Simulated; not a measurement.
# SeO, a composed functional: a self-consistent calculation at fixed positions

Program: an electronic-structure code (development build), plane waves with its own PAW datasets. The cell is a known structure type with other elements put in, then strained and with its atoms displaced. It was generated, and needn't be a real material.

## Input

Lengths are in Å, energies in eV and positions fractional. Keys for the starting density, mixing and convergence are left out.

```yaml
crystal:
  lattice:
    - [0.061926, 2.527259, 2.580349]
    - [2.586836, 0.025018, 2.617257]
    - [2.573761, 2.551092, 0.038093]
  atoms:
    - { symbol: Se, position: [0.510834, 0.535444, 0.47642] }
    - { symbol: O, position: [0.09824, 0.983687, 0.009331] }
kpoints:
  mp_grid: { grid: [4, 4, 4], shift: [0, 0, 0] }
magnetization:
  spin_polarized: false
scf:
  occupations: { method: fermi_dirac }
hamiltonian:
  pseudopotentials: { kind: paw }
  xc:
    exchange: pbe
    correlation: pbe
    exx: { coeff: 0.326, omega: 0.121 }
basis:
  ecutwfc: 420
```

## Result

The hybrid ran on the mesh above. Its free energy and density were then corrected to a 6×6×6 mesh, by adding the change that a PBE run showed between the two meshes.

- Free energy: -6032.5484 eV per cell, -3016.2742 eV per atom (its zero depends on the PAW datasets)
- Valence electrons: 22
- k-points at the start of the run: 36
- Spin: not polarised

Electrons near each atom are the smooth valence density's integral over a sphere (radii in Å: Se 1.40, O 0.95). The spheres may overlap, only waves up to 11 Å⁻¹ are summed, and the values aren't ionic charges.

| Atom | Electrons |
|---|---|
| Se 1 | 14.36 |
| O 2 | 5.35 |

Long-wave Fourier components of the smooth valence density, as its integral over the cell times exp(-iG·r), in electrons:

| h k l | d, Å | Re | Im |
|---|---|---|---|
| 1 1 1 | 2.994 | -6.88 | -0.84 |
| 0 1 0 | 2.955 | -6.01 | 2.78 |
| 0 0 1 | 2.936 | -6.12 | -1.81 |
| 1 0 0 | 2.899 | -6.92 | -1.74 |
| 1 1 0 | 2.579 | 12.5 | -4.64 |
| 0 1 1 | 2.548 | 13.3 | -0.54 |
| 1 0 1 | 2.526 | 12.6 | -1.69 |
| 1 2 1 | 1.840 | 8.90 | -3.69 |
| 1 1 2 | 1.812 | 9.11 | -1.46 |
| 2 1 1 | 1.805 | 7.78 | -3.78 |
| 0 1 -1 | 1.805 | 9.04 | -2.14 |
| 1 0 -1 | 1.787 | 8.74 | -2.75 |
| 1 -1 0 | 1.777 | 8.65 | -0.54 |
| 2 2 1 | 1.566 | -4.56 | 0.85 |

This state isn't known to be the ground state.
